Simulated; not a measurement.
# MnSnIr, PBEsol: a self-consistent calculation at fixed positions

Program: an electronic-structure code (development build), plane waves with its own PAW datasets. The cell matches entry 1522487 of the Crystallography Open Database, at 1.003 times its volume per atom.

## Input

Lengths are in Å, energies in eV and positions fractional. Keys for the starting density, mixing and convergence are left out.

```yaml
crystal:
  lattice:
    - [0.0, 3.094209, 3.094209]
    - [3.094209, 0.0, 3.094209]
    - [3.094209, 3.094209, 0.0]
  atoms:
    - { symbol: Mn, position: [0.0, 0.0, 0.0] }
    - { symbol: Sn, position: [0.25, 0.25, 0.25] }
    - { symbol: Ir, position: [0.5, 0.5, 0.5] }
kpoints:
  mp_grid: { grid: [5, 5, 5], shift: [0.0, 0.0, 0.0] }
magnetization:
  spin_polarized: false
scf:
  occupations: { method: fermi_dirac, width: 0.0274 }
  lower_state_search: "off"
hamiltonian:
  pseudopotentials: { kind: paw }
  xc: pbesol
basis:
  ecutwfc: 420
```

## Result

- Free energy: -21614.7939 eV per cell, -7204.9313 eV per atom (its zero depends on the PAW datasets)
- Energy extrapolated to zero smearing: -21614.7795 eV per cell
- Valence electrons: 46
- k-points at the start of the run: 10
- Spin: not polarised

Electrons near each atom are the smooth valence density's integral over a sphere (radii in Å: Mn 1.40, Sn 1.40, Ir 1.40). The spheres may overlap, only waves up to 11 Å⁻¹ are summed, and the values aren't ionic charges.

| Atom | Electrons |
|---|---|
| Mn 1 | 14.23 |
| Sn 2 | 12.59 |
| Ir 3 | 15.82 |

Long-wave Fourier components of the smooth valence density, as its integral over the cell times exp(-iG·r), in electrons:

| h k l | d, Å | Re | Im |
|---|---|---|---|
| 0 0 1 | 3.573 | -0.14 | -9.27 |
| 0 1 0 | 3.573 | -0.14 | -9.27 |
| 1 0 0 | 3.573 | -0.14 | -9.27 |
| 1 1 1 | 3.573 | -0.14 | 9.27 |
| 0 1 1 | 3.094 | 12.4 | 0.00 |
| 1 0 1 | 3.094 | 12.4 | 0.00 |
| 1 1 0 | 3.094 | 12.4 | 0.00 |
| 0 1 -1 | 2.188 | 20.6 | 0.00 |
| 1 0 -1 | 2.188 | 20.6 | 0.00 |
| 1 1 2 | 2.188 | 20.6 | 0.00 |
| 1 2 1 | 2.188 | 20.6 | 0.00 |
| 1 -1 0 | 2.188 | 20.6 | 0.00 |
| 2 1 1 | 2.188 | 20.6 | 0.00 |
| 0 1 2 | 1.866 | 2.02 | 4.64 |

This state isn't known to be the ground state.
